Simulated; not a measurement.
# O4F4Sb4, a composed functional: a self-consistent calculation at fixed positions

Program: an electronic-structure code (development build), plane waves with its own PAW datasets. The cell is strained, with displaced atoms. It was generated, and needn't be a real material.

## Input

Lengths are in Å, energies in eV and positions fractional. Keys for the starting density, mixing and convergence are left out.

```yaml
crystal:
  lattice:
    - [9.042389, 0.036135, 0.018293]
    - [0.016693, 4.147805, -0.007785]
    - [0.011304, -0.010414, 5.502421]
  atoms:
    - { symbol: O, position: [0.09568, 0.747431, 0.091319] }
    - { symbol: O, position: [0.447378, 0.265059, 0.625907] }
    - { symbol: O, position: [0.536445, 0.766589, 0.366972] }
    - { symbol: O, position: [0.964109, 0.263082, 0.93722] }
    - { symbol: F, position: [0.253583, 0.259552, 0.096692] }
    - { symbol: F, position: [0.245081, 0.760826, 0.580436] }
    - { symbol: F, position: [0.768848, 0.236059, 0.470739] }
    - { symbol: F, position: [0.732739, 0.723765, 0.979419] }
    - { symbol: Sb, position: [0.073375, 0.273119, 0.23736] }
    - { symbol: Sb, position: [0.442059, 0.723204, 0.730628] }
    - { symbol: Sb, position: [0.574208, 0.304286, 0.279617] }
    - { symbol: Sb, position: [0.911684, 0.788993, 0.78677] }
kpoints:
  mp_grid: { grid: [2, 4, 3], shift: [0.5, 0.0, 0.0] }
magnetization:
  spin_polarized: false
scf:
  occupations: { method: fermi_dirac, width: 0.0887 }
  lower_state_search: "off"
hamiltonian:
  pseudopotentials: { kind: paw }
  xc:
    exchange: { pbe: { weight: 1.0, kappa: 0.803, mu: 0.1104 } }
    correlation: { pbe: { weight: 1.0, beta: 0.0534 } }
basis:
  ecutwfc: 420
```

## Result

- Free energy: -30996.5611 eV per cell, -2583.0468 eV per atom (its zero depends on the PAW datasets)
- Energy extrapolated to zero smearing: -30996.5611 eV per cell
- Valence electrons: 112
- k-points at the start of the run: 12
- Spin: not polarised

Electrons near each atom are the smooth valence density's integral over a sphere (radii in Å: O 0.95, F 0.96, Sb 1.40). The spheres may overlap, only waves up to 11 Å⁻¹ are summed, and the values aren't ionic charges.

| Atom | Electrons |
|---|---|
| O 1 | 5.56 |
| O 2 | 5.66 |
| O 3 | 5.67 |
| O 4 | 5.69 |
| F 5 | 6.79 |
| F 6 | 6.68 |
| F 7 | 6.66 |
| F 8 | 6.70 |
| Sb 9 | 13.65 |
| Sb 10 | 13.21 |
| Sb 11 | 13.06 |
| Sb 12 | 12.95 |

Long-wave Fourier components of the smooth valence density, as its integral over the cell times exp(-iG·r), in electrons:

| h k l | d, Å | Re | Im |
|---|---|---|---|
| 1 0 0 | 9.042 | -1.65 | -0.35 |
| 0 0 1 | 5.502 | 1.88 | -2.20 |
| 1 0 1 | 4.709 | 18.0 | -1.69 |
| 1 0 -1 | 4.692 | 22.0 | 1.43 |
| 2 0 0 | 4.521 | 17.9 | -2.25 |
| 0 1 0 | 4.148 | -5.19 | 0.17 |
| 1 1 0 | 3.781 | 4.55 | -2.68 |
| 1 -1 0 | 3.759 | 5.53 | 4.15 |
| 2 0 1 | 3.500 | -37.0 | -1.71 |
| 2 0 -1 | 3.486 | 36.2 | -3.48 |
| 0 1 -1 | 3.318 | 31.4 | -1.23 |
| 0 1 1 | 3.306 | -33.9 | 7.63 |
| 1 1 -1 | 3.119 | -14.4 | -4.71 |
| 1 1 1 | 3.114 | -22.2 | 3.10 |

This state isn't known to be the ground state.
